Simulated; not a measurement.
# LiRhO6, PBEsol: a self-consistent calculation at fixed positions

Program: an electronic-structure code (development build), plane waves with its own PAW datasets. The cell is a known structure type with other elements put in, at an estimated volume. It was generated, and needn't be a real material.

## Input

Lengths are in Å, energies in eV and positions fractional. Keys for the starting density, mixing and convergence are left out.

```yaml
crystal:
  lattice:
    - [2.352071, 4.073905, 0.0]
    - [-2.352071, 4.073905, 0.0]
    - [-2.352071, 1.357965, 4.221336]
  atoms:
    - { symbol: Li, position: [0.5, 0.0, 0.5] }
    - { symbol: Rh, position: [0.0, 0.0, 0.0] }
    - { symbol: O, position: [0.238, 0.1248, 0.7609] }
    - { symbol: O, position: [0.6372, 0.4771, 0.7609] }
    - { symbol: O, position: [0.8857, 0.8763, 0.7609] }
    - { symbol: O, position: [0.762, 0.8752, 0.2391] }
    - { symbol: O, position: [0.3628, 0.5229, 0.2391] }
    - { symbol: O, position: [0.1143, 0.1237, 0.2391] }
kpoints:
  mp_grid: { grid: [5, 5, 4], shift: [0.0, 0.0, 0.5] }
magnetization:
  spin_polarized: false
scf:
  occupations: { method: fermi_dirac }
  lower_state_search: "off"
hamiltonian:
  pseudopotentials: { kind: paw }
  xc: pbesol
basis:
  ecutwfc: 420
```

## Result

- Free energy: -9889.0141 eV per cell, -1236.1268 eV per atom (its zero depends on the PAW datasets)
- Energy extrapolated to zero smearing: -9888.8462 eV per cell
- Valence electrons: 56
- k-points at the start of the run: 50
- Spin: not polarised

Electrons near each atom are the smooth valence density's integral over a sphere (radii in Å: Li 1.40, Rh 1.40, O 0.95). The spheres may overlap, only waves up to 11 Å⁻¹ are summed, and the values aren't ionic charges.

| Atom | Electrons |
|---|---|
| Li 1 | 4.77 |
| Rh 2 | 19.55 |
| O 3 | 5.57 |
| O 4 | 5.57 |
| O 5 | 5.57 |
| O 6 | 5.57 |
| O 7 | 5.57 |
| O 8 | 5.57 |

Long-wave Fourier components of the smooth valence density, as its integral over the cell times exp(-iG·r), in electrons:

| h k l | d, Å | Re | Im |
|---|---|---|---|
| 0 0 1 | 4.221 | 12.6 | 0.00 |
| 0 1 1 | 3.878 | 11.8 | 0.00 |
| 1 0 0 | 3.878 | 11.8 | 0.00 |
| 1 1 0 | 3.878 | 11.8 | 0.00 |
| 0 1 0 | 3.426 | 17.4 | 0.00 |
| 1 0 -1 | 3.426 | 17.4 | 0.00 |
| 1 1 1 | 3.426 | 17.4 | 0.00 |
| 1 0 1 | 2.500 | 7.35 | 0.00 |
| 0 1 2 | 2.500 | 7.35 | 0.00 |
| 1 1 -1 | 2.500 | 7.35 | 0.00 |
| 1 2 1 | 2.352 | -0.16 | 0.00 |
| 1 -1 -1 | 2.352 | -0.16 | 0.00 |
| 2 1 0 | 2.352 | -0.16 | 0.00 |
| 0 1 -1 | 2.151 | 4.94 | 0.00 |

This state isn't known to be the ground state.
